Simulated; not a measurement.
# Br4Se4, PBE: a self-consistent calculation at fixed positions

Program: an electronic-structure code (development build), plane waves with its own PAW datasets. The cell is strained, with displaced atoms. It was generated, and needn't be a real material.

## Input

Lengths are in Å, energies in eV and positions fractional. Keys for the starting density, mixing and convergence are left out.

```yaml
crystal:
  lattice:
    - [-14.127494, -0.019422, -0.056321]
    - [0.005972, -3.375857, 2.66126]
    - [0.015281, 3.374585, 2.659643]
  atoms:
    - { symbol: Br, position: [0.839241, 0.967668, 0.06683] }
    - { symbol: Br, position: [0.176505, 0.046174, 0.947118] }
    - { symbol: Br, position: [0.663926, 0.451169, 0.592004] }
    - { symbol: Br, position: [0.33986, 0.519879, 0.451421] }
    - { symbol: Se, position: [0.948066, 0.15597, 0.490044] }
    - { symbol: Se, position: [0.056487, 0.397575, 0.123862] }
    - { symbol: Se, position: [0.541625, 0.692176, 0.912929] }
    - { symbol: Se, position: [0.443593, 0.901702, 0.711534] }
kpoints:
  mp_grid: { grid: [2, 4, 4], shift: [0.5, 0.0, 0.0] }
magnetization:
  spin_polarized: false
scf:
  occupations: { method: fermi_dirac }
  lower_state_search: "off"
hamiltonian:
  pseudopotentials: { kind: paw }
  xc: pbe
basis:
  ecutwfc: 420
```

## Result

- Free energy: -33007.8773 eV per cell, -4125.9847 eV per atom (its zero depends on the PAW datasets)
- Energy extrapolated to zero smearing: -33007.8754 eV per cell
- Valence electrons: 92
- k-points at the start of the run: 16
- Spin: not polarised

Electrons near each atom are the smooth valence density's integral over a sphere (radii in Å: Br 1.40, Se 1.40). The spheres may overlap, only waves up to 11 Å⁻¹ are summed, and the values aren't ionic charges.

| Atom | Electrons |
|---|---|
| Br 1 | 6.03 |
| Br 2 | 6.06 |
| Br 3 | 6.08 |
| Br 4 | 6.11 |
| Se 5 | 14.79 |
| Se 6 | 14.87 |
| Se 7 | 15.54 |
| Se 8 | 15.56 |

Long-wave Fourier components of the smooth valence density, as its integral over the cell times exp(-iG·r), in electrons:

| h k l | d, Å | Re | Im |
|---|---|---|---|
| 1 0 0 | 14.127 | -0.77 | -2.02 |
| 2 0 0 | 7.064 | 35.1 | 2.30 |
| 3 0 0 | 4.709 | -1.94 | -1.73 |
| 0 1 0 | 4.180 | 2.63 | -0.03 |
| 0 0 1 | 4.178 | 4.44 | 9.94 |
| 1 0 -1 | 4.015 | -2.67 | 24.3 |
| 1 -1 0 | 4.013 | 0.18 | 35.7 |
| 1 1 0 | 4.003 | 0.13 | -33.7 |
| 1 0 1 | 3.998 | -4.00 | -30.6 |
| 2 0 -1 | 3.608 | 7.37 | -26.6 |
| 2 -1 0 | 3.604 | 1.85 | 16.5 |
| 2 1 0 | 3.590 | 0.92 | 21.0 |
| 2 0 1 | 3.583 | -1.34 | -13.0 |
| 4 0 0 | 3.532 | 5.01 | 2.11 |

This state isn't known to be the ground state.
